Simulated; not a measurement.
# Ag6Se4K2, r2SCAN +U: a self-consistent calculation at fixed positions

Program: an electronic-structure code (development build), plane waves with its own PAW datasets. The cell is a known structure type with other elements put in, at an estimated volume. It was generated, and needn't be a real material.

## Input

Lengths are in Å, energies in eV and positions fractional. Keys for the starting density, mixing and convergence are left out.

```yaml
crystal:
  lattice:
    - [0.0, 4.413331, 0.0]
    - [8.338962, -2.206666, 0.0]
    - [3.595107, 0.0, -8.105177]
  atoms:
    - { symbol: Ag, position: [0.0568, 0.1136, 0.601] }
    - { symbol: Ag, position: [0.9432, 0.8864, 0.399] }
    - { symbol: Se, position: [0.5192, 0.0384, 0.7801] }
    - { symbol: Se, position: [0.4808, 0.9616, 0.2199] }
    - { symbol: Ag, position: [0.5922, 0.1844, 0.3559] }
    - { symbol: Ag, position: [0.4078, 0.8156, 0.6441] }
    - { symbol: Ag, position: [0.6891, 0.3782, 0.5587] }
    - { symbol: Ag, position: [0.3109, 0.6218, 0.4413] }
    - { symbol: Se, position: [0.1993, 0.3986, 0.3029] }
    - { symbol: Se, position: [0.8007, 0.6014, 0.6971] }
    - { symbol: K, position: [0.1358, 0.2716, 0.9531] }
    - { symbol: K, position: [0.8642, 0.7284, 0.0469] }
kpoints:
  mp_grid: { grid: [4, 3, 3], shift: [0.0, 0.0, 0.5] }
magnetization:
  spin_polarized: false
scf:
  occupations: { method: fermi_dirac }
  lower_state_search: "off"
hamiltonian:
  pseudopotentials: { kind: paw }
  xc: r2scan
  hubbard:
    projectors: all-electron-ortho-atomic
    sites: [{ species: Ag, l: d, u_eff: 3.81 }]
basis:
  ecutwfc: 500
```

## Result

- Free energy: -70626.1861 eV per cell, -5885.5155 eV per atom (its zero depends on the PAW datasets)
- Energy extrapolated to zero smearing: -70626.1845 eV per cell
- Valence electrons: 196
- k-points at the start of the run: 19
- Spin: not polarised

Electrons near each atom are the smooth valence density's integral over a sphere (radii in Å: Ag 1.40, Se 1.40, K 1.40). The spheres may overlap, only waves up to 11 Å⁻¹ are summed, and the values aren't ionic charges.

| Atom | Electrons |
|---|---|
| Ag 1 | 18.10 |
| Ag 2 | 18.10 |
| Se 3 | 15.07 |
| Se 4 | 15.07 |
| Ag 5 | 18.06 |
| Ag 6 | 18.06 |
| Ag 7 | 18.06 |
| Ag 8 | 18.06 |
| Se 9 | 15.02 |
| Se 10 | 15.02 |
| K 11 | 7.80 |
| K 12 | 7.80 |

Eigenvalues of the Hubbard occupation matrices (for one spin):

- Ag 1 4d: 0.99 0.99 0.99 1.00 1.00
- Ag 2 4d: 0.99 0.99 0.99 1.00 1.00
- Ag 5 4d: 0.98 0.99 0.99 1.00 1.00
- Ag 6 4d: 0.98 0.99 0.99 1.00 1.00
- Ag 7 4d: 0.98 0.99 0.99 1.00 1.00
- Ag 8 4d: 0.98 0.99 0.99 1.00 1.00

Long-wave Fourier components of the smooth valence density, as its integral over the cell times exp(-iG·r), in electrons:

| h k l | d, Å | Re | Im |
|---|---|---|---|
| 0 0 1 | 8.105 | -72.8 | 0.00 |
| 0 1 0 | 7.623 | 18.3 | 0.00 |
| 0 1 1 | 7.197 | -3.35 | 0.00 |
| 0 1 -1 | 4.685 | 12.2 | 0.00 |
| 0 1 2 | 4.392 | -8.11 | 0.00 |
| 1 0 0 | 4.239 | -17.7 | 0.00 |
| 1 -1 0 | 4.239 | -17.7 | 0.00 |
| 0 2 1 | 4.159 | 21.8 | 0.00 |
| 0 0 2 | 4.053 | -9.80 | 0.00 |
| 1 0 1 | 3.943 | -10.4 | 0.00 |
| 1 -1 -1 | 3.943 | -10.4 | 0.00 |
| 0 2 0 | 3.811 | 3.41 | 0.00 |
| 0 2 2 | 3.598 | -27.6 | 0.00 |
| 1 -1 1 | 3.594 | 16.9 | 0.00 |

This state isn't known to be the ground state.
